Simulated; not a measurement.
# Y2P2Cl2, PBE: a self-consistent calculation at fixed positions

Program: an electronic-structure code (development build), plane waves with its own PAW datasets. The cell is a known structure type with other elements put in, at an estimated volume. It was generated, and needn't be a real material.

## Input

Lengths are in Å, energies in eV and positions fractional. Keys for the starting density, mixing and convergence are left out.

```yaml
crystal:
  lattice:
    - [4.10337, 0.0, 0.0]
    - [0.0, 4.10337, 0.0]
    - [0.0, 0.0, 6.935673]
  atoms:
    - { symbol: "Y", position: [0.0, 0.5, 0.18] }
    - { symbol: "Y", position: [0.5, 0.0, 0.82] }
    - { symbol: P, position: [0.0, 0.0, 0.0] }
    - { symbol: P, position: [0.5, 0.5, 0.0] }
    - { symbol: Cl, position: [0.0, 0.5, 0.64] }
    - { symbol: Cl, position: [0.5, 0.0, 0.36] }
kpoints:
  mp_grid: { grid: [5, 5, 3], shift: [0.5, 0.5, 0.5] }
magnetization:
  spin_polarized: false
scf:
  occupations: { method: cold, width: 0.0101 }
  lower_state_search: "off"
hamiltonian:
  pseudopotentials: { kind: paw }
  xc: pbe
basis:
  ecutwfc: 420
```

## Result

- Free energy: -11371.2828 eV per cell, -1895.2138 eV per atom (its zero depends on the PAW datasets)
- Energy extrapolated to zero smearing: -11371.2827 eV per cell
- Valence electrons: 46
- k-points at the start of the run: 12
- Spin: not polarised

Electrons near each atom are the smooth valence density's integral over a sphere (radii in Å: Y 1.40, P 1.39, Cl 1.28). The spheres may overlap, only waves up to 11 Å⁻¹ are summed, and the values aren't ionic charges.

| Atom | Electrons |
|---|---|
| Y 1 | 9.41 |
| Y 2 | 9.41 |
| P 3 | 5.12 |
| P 4 | 5.12 |
| Cl 5 | 6.22 |
| Cl 6 | 6.22 |

Long-wave Fourier components of the smooth valence density, as its integral over the cell times exp(-iG·r), in electrons:

| h k l | d, Å | Re | Im |
|---|---|---|---|
| 0 0 1 | 6.936 | 8.40 | 0.00 |
| 0 1 1 | 3.532 | 0.00 | 4.61 |
| 0 1 -1 | 3.532 | 0.00 | -4.61 |
| 1 0 1 | 3.532 | 0.00 | -4.61 |
| 1 0 -1 | 3.532 | 0.00 | 4.61 |
| 0 0 2 | 3.468 | -4.45 | 0.00 |
| 1 1 0 | 2.901 | -13.3 | 0.00 |
| 1 -1 0 | 2.901 | -13.3 | 0.00 |
| 1 1 1 | 2.677 | 2.67 | 0.00 |
| 1 1 -1 | 2.677 | 2.67 | 0.00 |
| 1 -1 1 | 2.677 | 2.67 | 0.00 |
| 1 -1 -1 | 2.677 | 2.67 | 0.00 |
| 0 1 2 | 2.649 | 0.00 | 12.8 |
| 0 1 -2 | 2.649 | 0.00 | -12.8 |

This state isn't known to be the ground state.
